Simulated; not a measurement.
# Cu4Ge4Er3, PBE: a self-consistent calculation at fixed positions

Program: an electronic-structure code (development build), plane waves with its own PAW datasets. The cell is strained, with displaced atoms. It was generated, and needn't be a real material.

## Input

Lengths are in Å, energies in eV and positions fractional. Keys for the starting density, mixing and convergence are left out.

```yaml
crystal:
  lattice:
    - [0.005719, -0.027823, 4.07822]
    - [-0.14503, -6.678659, 0.044257]
    - [6.597189, 3.504628, -2.051743]
  atoms:
    - { symbol: Cu, position: [0.343558, 0.132879, 0.655085] }
    - { symbol: Cu, position: [0.658173, 0.840191, 0.340071] }
    - { symbol: Cu, position: [0.356577, 0.520675, 0.656074] }
    - { symbol: Cu, position: [0.69531, 0.467202, 0.330041] }
    - { symbol: Ge, position: [0.511748, 0.811216, 0.004514] }
    - { symbol: Ge, position: [0.501283, 0.188247, 0.004999] }
    - { symbol: Ge, position: [0.225795, 0.703817, 0.42787] }
    - { symbol: Ge, position: [0.800833, 0.273209, 0.567779] }
    - { symbol: Er, position: [0.987, 0.507977, 0.002996] }
    - { symbol: Er, position: [0.15043, 0.132699, 0.262722] }
    - { symbol: Er, position: [0.871423, 0.867952, 0.747927] }
kpoints:
  mp_grid: { grid: [5, 3, 3], shift: [0.0, 0.0, 0.5] }
magnetization:
  spin_polarized: false
scf:
  occupations: { method: fermi_dirac }
  lower_state_search: "off"
hamiltonian:
  pseudopotentials: { kind: paw }
  xc: pbe
basis:
  ecutwfc: 420
```

## Result

- Free energy: -79943.6343 eV per cell, -7267.6031 eV per atom (its zero depends on the PAW datasets)
- Energy extrapolated to zero smearing: -79942.8128 eV per cell
- Valence electrons: 198
- k-points at the start of the run: 23
- Spin: not polarised

Electrons near each atom are the smooth valence density's integral over a sphere (radii in Å: Cu 1.40, Ge 1.40, Er 1.40). The spheres may overlap, only waves up to 11 Å⁻¹ are summed, and the values aren't ionic charges.

| Atom | Electrons |
|---|---|
| Cu 1 | 18.79 |
| Cu 2 | 18.88 |
| Cu 3 | 18.85 |
| Cu 4 | 18.97 |
| Ge 5 | 13.31 |
| Ge 6 | 13.36 |
| Ge 7 | 13.32 |
| Ge 8 | 13.25 |
| Er 9 | 20.12 |
| Er 10 | 20.16 |
| Er 11 | 20.12 |

Long-wave Fourier components of the smooth valence density, as its integral over the cell times exp(-iG·r), in electrons:

| h k l | d, Å | Re | Im |
|---|---|---|---|
| 0 0 1 | 6.523 | -17.7 | -2.50 |
| 0 1 -1 | 6.052 | 0.10 | -1.11 |
| 0 1 0 | 5.836 | -2.60 | 1.02 |
| 1 0 0 | 3.896 | -11.8 | 3.00 |
| 1 0 -1 | 3.889 | -4.40 | 4.18 |
| 0 1 -2 | 3.720 | 5.92 | 0.09 |
| 0 1 1 | 3.571 | 1.89 | 4.88 |
| 1 1 -1 | 3.501 | 11.8 | -2.19 |
| 1 -1 0 | 3.459 | 8.16 | -3.60 |
| 0 2 -1 | 3.337 | 8.74 | -2.03 |
| 0 0 2 | 3.261 | -7.75 | -0.98 |
| 1 1 -2 | 3.112 | -18.4 | 4.88 |
| 1 -1 1 | 3.089 | -17.4 | -0.22 |
| 1 1 0 | 3.058 | -20.1 | -4.71 |

This state isn't known to be the ground state.
